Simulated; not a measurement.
# Ga2Se4Cd, PBE: a self-consistent calculation at fixed positions

Program: an electronic-structure code (development build), plane waves with its own PAW datasets. The cell is strained, with displaced atoms. It was generated, and needn't be a real material.

## Input

Lengths are in Å, energies in eV and positions fractional. Keys for the starting density, mixing and convergence are left out.

```yaml
crystal:
  lattice:
    - [0.001995, 5.434015, -0.00217]
    - [5.432774, 0.001995, 0.00099]
    - [2.716427, 2.720104, -5.26549]
  atoms:
    - { symbol: Ga, position: [0.715805, 0.266661, 0.534932] }
    - { symbol: Se, position: [0.40367, 0.427418, 0.705141] }
    - { symbol: Se, position: [0.579095, 0.070391, 0.28721] }
    - { symbol: Se, position: [0.943882, 0.899837, 0.695855] }
    - { symbol: Se, position: [0.147738, 0.66764, 0.277313] }
    - { symbol: Ga, position: [0.526795, 0.508119, 0.998502] }
    - { symbol: Cd, position: [0.999152, 0.006394, 0.99035] }
kpoints:
  mp_grid: { grid: [4, 4, 4], shift: [0.0, 0.0, 0.5] }
magnetization:
  spin_polarized: false
scf:
  occupations: { method: gaussian, width: 0.1238 }
  lower_state_search: "off"
hamiltonian:
  pseudopotentials: { kind: paw }
  xc: pbe
basis:
  ecutwfc: 420
```

## Result

- Free energy: -37698.5324 eV per cell, -5385.5046 eV per atom (its zero depends on the PAW datasets)
- Energy extrapolated to zero smearing: -37698.5324 eV per cell
- Valence electrons: 110
- k-points at the start of the run: 32
- Spin: not polarised

Electrons near each atom are the smooth valence density's integral over a sphere (radii in Å: Ga 1.40, Se 1.40, Cd 1.40). The spheres may overlap, only waves up to 11 Å⁻¹ are summed, and the values aren't ionic charges.

| Atom | Electrons |
|---|---|
| Ga 1 | 12.52 |
| Se 2 | 15.46 |
| Se 3 | 15.15 |
| Se 4 | 15.22 |
| Se 5 | 15.13 |
| Ga 6 | 12.06 |
| Cd 7 | 19.16 |

Long-wave Fourier components of the smooth valence density, as its integral over the cell times exp(-iG·r), in electrons:

| h k l | d, Å | Re | Im |
|---|---|---|---|
| 0 0 1 | 5.265 | 3.38 | 2.77 |
| 1 0 1 | 4.830 | 4.70 | -2.29 |
| 0 1 0 | 4.829 | 9.07 | -3.00 |
| 1 0 0 | 4.827 | 1.49 | 5.18 |
| 0 1 1 | 4.827 | 11.6 | 2.85 |
| 1 1 1 | 3.843 | 12.9 | 3.24 |
| 1 -1 0 | 3.841 | 15.3 | -6.10 |
| 1 1 2 | 3.105 | 27.3 | -45.0 |
| 1 -1 1 | 3.104 | 30.3 | 44.5 |
| 1 1 0 | 3.104 | 41.4 | 36.8 |
| 1 -1 -1 | 3.102 | 28.1 | -38.5 |
| 1 0 2 | 2.949 | 8.01 | 13.8 |
| 0 1 -1 | 2.949 | -1.55 | 12.0 |
| 0 1 2 | 2.948 | -2.21 | -9.48 |

This state isn't known to be the ground state.
